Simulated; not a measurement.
# Co4Ho2, PBE +U with spin-orbit coupling: a self-consistent calculation at fixed positions

Program: an electronic-structure code (development build), plane waves with its own PAW datasets. The cell is a known structure type with other elements put in, at an estimated volume. It was generated, and needn't be a real material.

## Input

Lengths are in Å, energies in eV and positions fractional. Keys for the starting density, mixing and convergence are left out.

```yaml
crystal:
  lattice:
    - [0.0, 3.605549, 3.605549]
    - [3.605549, 0.0, 3.605549]
    - [3.605549, 3.605549, 0.0]
  atoms:
    - { symbol: Co, position: [0.625, 0.625, 0.625] }
    - { symbol: Co, position: [0.125, 0.625, 0.625] }
    - { symbol: Co, position: [0.625, 0.625, 0.125] }
    - { symbol: Co, position: [0.625, 0.125, 0.625] }
    - { symbol: Ho, position: [0.0, 0.0, 0.0] }
    - { symbol: Ho, position: [0.25, 0.25, 0.25] }
kpoints:
  mp_grid: { grid: [4, 4, 4], shift: [0.0, 0.0, 0.0] }
magnetization:
  noncollinear: true
  spin_orbit: true
scf:
  occupations: { method: fermi_dirac }
hamiltonian:
  pseudopotentials: { kind: paw_fr }
  xc: pbe
  hubbard:
    projectors: all-electron-ortho-atomic
    sites: [{ species: Ho, l: f, u_eff: 6.5 }]
basis:
  ecutwfc: 420
```

## Result

- Free energy: -43164.4752 eV per cell, -7194.0792 eV per atom (its zero depends on the PAW datasets)
- Energy extrapolated to zero smearing: -43164.3076 eV per cell
- Valence electrons: 110
- k-points at the start of the run: 8
- Spin: spinor wavefunctions, with every site's spin moment under 0.01 μB

Electrons near each atom are the smooth valence density's integral over a sphere (radii in Å: Co 1.39, Ho 1.40). The spheres may overlap, only waves up to 11 Å⁻¹ are summed, and the values aren't ionic charges.

| Atom | Electrons |
|---|---|
| Co 1 | 16.72 |
| Co 2 | 16.72 |
| Co 3 | 16.72 |
| Co 4 | 16.72 |
| Ho 5 | 18.94 |
| Ho 6 | 18.94 |

Eigenvalues of the Hubbard occupation matrices (spin and orbital together):

- Ho 5 4f: 0.03 0.03 0.03 0.03 1.00 1.00 1.00 1.00 1.00 1.00 1.00 1.00 1.00 1.00
- Ho 6 4f: 0.03 0.03 0.03 0.03 1.00 1.00 1.00 1.00 1.00 1.00 1.00 1.00 1.00 1.00

Long-wave Fourier components of the smooth valence density, as its integral over the cell times exp(-iG·r), in electrons:

| h k l | d, Å | Re | Im |
|---|---|---|---|
| 0 0 1 | 4.163 | -4.21 | 4.21 |
| 0 1 0 | 4.163 | -4.21 | 4.21 |
| 1 0 0 | 4.163 | -4.21 | 4.21 |
| 1 1 1 | 4.163 | -4.21 | -4.21 |
| 0 1 -1 | 2.550 | 23.6 | 0.00 |
| 1 0 -1 | 2.550 | 23.6 | 0.00 |
| 1 1 2 | 2.550 | 23.6 | 0.00 |
| 1 2 1 | 2.550 | 23.6 | 0.00 |
| 1 -1 0 | 2.550 | 23.6 | 0.00 |
| 2 1 1 | 2.550 | 23.6 | 0.00 |
| 0 1 2 | 2.174 | 24.6 | 24.6 |
| 0 2 1 | 2.174 | 24.6 | 24.6 |
| 1 0 2 | 2.174 | 24.6 | 24.6 |
| 1 1 -1 | 2.174 | 24.6 | -24.6 |

A later search on this cell and these settings reached a state 1015 meV per atom lower, so the state above isn't the ground state. An open f shell has many self-consistent states, and a run often ends in a higher one.
